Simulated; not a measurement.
# Au3Y3In3, r2SCAN: a self-consistent calculation at fixed positions

Program: an electronic-structure code (development build), plane waves with its own PAW datasets. The cell is a slab in vacuum. It was generated, and needn't be a real material.

## Input

Lengths are in Å, energies in eV and positions fractional. Keys for the starting density, mixing and convergence are left out.

```yaml
crystal:
  lattice:
    - [7.13152, 0.0, 0.0]
    - [3.04177, 6.697835, 0.0]
    - [0.0, 0.0, 19.13546385]
  atoms:
    - { symbol: Au, position: [0.324915, 0.32979, 0.45785284] }
    - { symbol: Au, position: [0.649804, 0.663676, 0.44512469] }
    - { symbol: "Y", position: [0.585566, 0.389867, 0.55410058] }
    - { symbol: "Y", position: [0.413116, 0.005058, 0.54957691] }
    - { symbol: "Y", position: [0.004967, 0.587394, 0.55482771] }
    - { symbol: Au, position: [0.992018, 0.990177, 0.55579859] }
    - { symbol: In, position: [0.229273, 0.755872, 0.44420141] }
    - { symbol: In, position: [0.754992, 0.989466, 0.44992575] }
    - { symbol: In, position: [0.988801, 0.230679, 0.44725111] }
kpoints:
  mp_grid: { grid: [3, 3, 1], shift: [0.0, 0.5, 0.0] }
magnetization:
  spin_polarized: false
scf:
  occupations: { method: fermi_dirac }
  lower_state_search: "off"
hamiltonian:
  pseudopotentials: { kind: paw }
  xc: r2scan
efield:
  axis: 3
  dipole_correction: true
  amplitude: 0.26
basis:
  ecutwfc: 500
```

## Result

- Free energy: -67904.4020 eV per cell, -7544.9336 eV per atom (its zero depends on the PAW datasets)
- Energy extrapolated to zero smearing: -67904.2276 eV per cell
- Valence electrons: 129
- k-points at the start of the run: 5
- Spin: not polarised

Electrons near each atom are the smooth valence density's integral over a sphere (radii in Å: Au 1.40, Y 1.40, In 1.40). The spheres may overlap, only waves up to 11 Å⁻¹ are summed, and the values aren't ionic charges.

| Atom | Electrons |
|---|---|
| Au 1 | 17.95 |
| Au 2 | 17.84 |
| Y 3 | 8.77 |
| Y 4 | 8.78 |
| Y 5 | 8.75 |
| Au 6 | 17.97 |
| In 7 | 11.45 |
| In 8 | 11.55 |
| In 9 | 11.48 |

Long-wave Fourier components of the smooth valence density, as its integral over the cell times exp(-iG·r), in electrons:

| h k l | d, Å | Re | Im |
|---|---|---|---|
| 0 0 1 | 19.136 | -120 | -7.01 |
| 0 0 2 | 9.568 | 95.8 | 13.3 |
| 0 1 0 | 6.698 | 7.64 | 0.16 |
| 1 0 0 | 6.493 | 6.02 | -0.05 |
| 0 0 3 | 6.378 | -62.2 | -18.0 |
| 0 1 1 | 6.322 | -5.52 | 5.11 |
| 0 1 -1 | 6.322 | -8.59 | -4.57 |
| 1 0 1 | 6.149 | -5.03 | 5.45 |
| 1 0 -1 | 6.149 | -5.64 | -4.85 |
| 1 1 0 | 6.087 | 7.28 | 3.37 |
| 1 1 1 | 5.800 | -9.17 | 0.75 |
| 1 1 -1 | 5.800 | -3.68 | -7.67 |
| 0 1 2 | 5.487 | 2.87 | -10.3 |
| 0 1 -2 | 5.487 | 7.98 | 7.48 |

This state isn't known to be the ground state.
